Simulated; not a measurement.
# O6B2Y2, LDA: a self-consistent calculation at fixed positions

Program: an electronic-structure code (development build), plane waves with its own PAW datasets. The cell is a known structure type with other elements put in, at an estimated volume. It was generated, and needn't be a real material.

## Input

Lengths are in Å, energies in eV and positions fractional. Keys for the starting density, mixing and convergence are left out.

```yaml
crystal:
  lattice:
    - [6.233951, 0.0, 0.0]
    - [0.0, 4.99266, 0.0]
    - [-1.262797, 0.0, 3.91203]
  atoms:
    - { symbol: O, position: [0.38, 0.25, 0.319] }
    - { symbol: O, position: [0.62, 0.75, 0.681] }
    - { symbol: B, position: [0.257, 0.25, 0.002] }
    - { symbol: B, position: [0.743, 0.75, 0.998] }
    - { symbol: "Y", position: [0.776, 0.25, 0.62] }
    - { symbol: "Y", position: [0.224, 0.75, 0.38] }
    - { symbol: O, position: [0.174, 0.02, 0.839] }
    - { symbol: O, position: [0.826, 0.52, 0.161] }
    - { symbol: O, position: [0.826, 0.98, 0.161] }
    - { symbol: O, position: [0.174, 0.48, 0.839] }
kpoints:
  mp_grid: { grid: [3, 4, 5], shift: [0.0, 0.0, 0.5] }
magnetization:
  spin_polarized: false
scf:
  occupations: { method: cold, width: 0.1301 }
  lower_state_search: "off"
hamiltonian:
  pseudopotentials: { kind: paw }
  xc: lda
basis:
  ecutwfc: 420
```

## Result

- Free energy: -11137.2092 eV per cell, -1113.7209 eV per atom (its zero depends on the PAW datasets)
- Energy extrapolated to zero smearing: -11137.2092 eV per cell
- Valence electrons: 64
- k-points at the start of the run: 24
- Spin: not polarised

Electrons near each atom are the smooth valence density's integral over a sphere (radii in Å: O 0.95, B 1.15, Y 1.40). The spheres may overlap, only waves up to 11 Å⁻¹ are summed, and the values aren't ionic charges.

| Atom | Electrons |
|---|---|
| O 1 | 5.90 |
| O 2 | 5.90 |
| B 3 | 6.02 |
| B 4 | 6.02 |
| Y 5 | 8.65 |
| Y 6 | 8.65 |
| O 7 | 5.86 |
| O 8 | 5.86 |
| O 9 | 5.86 |
| O 10 | 5.86 |

Long-wave Fourier components of the smooth valence density, as the integral over the cell of the density times exp(-iG·r), in electrons:

| h k l | d, Å | Re | Im |
|---|---|---|---|
| 1 0 0 | 5.933 | 4.79 | 0.00 |
| 0 0 1 | 3.912 | 0.18 | 0.00 |
| 1 0 -1 | 3.855 | 6.27 | 0.00 |
| 1 1 0 | 3.820 | 0.40 | 0.00 |
| 1 -1 0 | 3.820 | -0.40 | 0.00 |
| 0 1 1 | 3.079 | 0.82 | 0.00 |
| 0 1 -1 | 3.079 | -0.82 | 0.00 |
| 1 1 -1 | 3.051 | -16.7 | 0.00 |
| 1 -1 -1 | 3.051 | 16.7 | 0.00 |
| 2 0 0 | 2.966 | -22.0 | 0.00 |
| 1 0 1 | 2.884 | 6.91 | 0.00 |
| 2 0 -1 | 2.817 | -18.9 | 0.00 |
| 2 1 0 | 2.550 | 9.30 | 0.00 |
| 2 -1 0 | 2.550 | -9.30 | 0.00 |

This state isn't known to be the ground state.
